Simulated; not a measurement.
# BaNiDy2As5, PBE: a self-consistent calculation at fixed positions

Program: an electronic-structure code (development build), plane waves with its own PAW datasets. The cell is a known structure type with other elements put in, then strained and with its atoms displaced. It was generated, and needn't be a real material.

## Input

Lengths are in Å, energies in eV and positions fractional. Keys for the starting density, mixing and convergence are left out.

```yaml
crystal:
  lattice:
    - [-0.083934, 6.575654, 0.038469]
    - [4.265924, -0.054818, 0.004685]
    - [2.083947, 3.222622, -6.467615]
  atoms:
    - { symbol: Ba, position: [0.007557, 0.986679, 0.003438] }
    - { symbol: Ni, position: [0.510085, 0.497813, 0.001101] }
    - { symbol: Dy, position: [0.674627, 0.164735, 0.590441] }
    - { symbol: Dy, position: [0.27371, 0.789967, 0.408701] }
    - { symbol: As, position: [0.086652, 0.380977, 0.294006] }
    - { symbol: As, position: [0.565342, 0.387678, 0.279351] }
    - { symbol: As, position: [0.89039, 0.683465, 0.717263] }
    - { symbol: As, position: [0.411429, 0.636463, 0.697806] }
    - { symbol: As, position: [0.493536, 0.00568, 0.022324] }
kpoints:
  mp_grid: { grid: [3, 5, 3], shift: [0.5, 0.0, 0.5] }
magnetization:
  spin_polarized: false
scf:
  occupations: { method: fermi_dirac }
  lower_state_search: "off"
hamiltonian:
  pseudopotentials: { kind: paw }
  xc: pbe
basis:
  ecutwfc: 420
```

## Result

- Free energy: -57277.7176 eV per cell, -6364.1908 eV per atom (its zero depends on the PAW datasets)
- Energy extrapolated to zero smearing: -57277.1279 eV per cell
- Valence electrons: 143
- k-points at the start of the run: 23
- Spin: not polarised

Electrons near each atom are the smooth valence density's integral over a sphere (radii in Å: Ba 1.40, Ni 1.38, Dy 1.40, As 1.40). The spheres may overlap, only waves up to 11 Å⁻¹ are summed, and the values aren't ionic charges.

| Atom | Electrons |
|---|---|
| Ba 1 | 7.44 |
| Ni 2 | 18.44 |
| Dy 3 | 18.26 |
| Dy 4 | 18.40 |
| As 5 | 14.21 |
| As 6 | 14.33 |
| As 7 | 14.20 |
| As 8 | 14.28 |
| As 9 | 14.66 |

Long-wave Fourier components of the smooth valence density, as its integral over the cell times exp(-iG·r), in electrons:

| h k l | d, Å | Re | Im |
|---|---|---|---|
| 0 0 1 | 6.489 | -5.39 | -2.52 |
| 1 0 0 | 5.892 | -34.9 | -1.76 |
| 1 0 1 | 5.837 | -33.7 | 2.36 |
| 0 1 0 | 4.055 | -16.9 | 5.56 |
| 0 1 1 | 4.049 | -19.9 | 2.59 |
| 1 0 -1 | 3.633 | 3.87 | 3.12 |
| 1 -1 0 | 3.620 | -13.9 | -2.16 |
| 1 0 2 | 3.594 | 1.49 | 9.51 |
| 1 1 1 | 3.537 | -19.8 | -7.36 |
| 2 0 1 | 3.287 | 13.3 | -0.96 |
| 0 0 2 | 3.244 | 2.27 | -4.57 |
| 1 -1 -1 | 3.168 | 29.1 | -8.14 |
| 1 -1 1 | 3.156 | 27.4 | -0.37 |
| 1 1 0 | 3.116 | 26.4 | 7.80 |

This state isn't known to be the ground state.
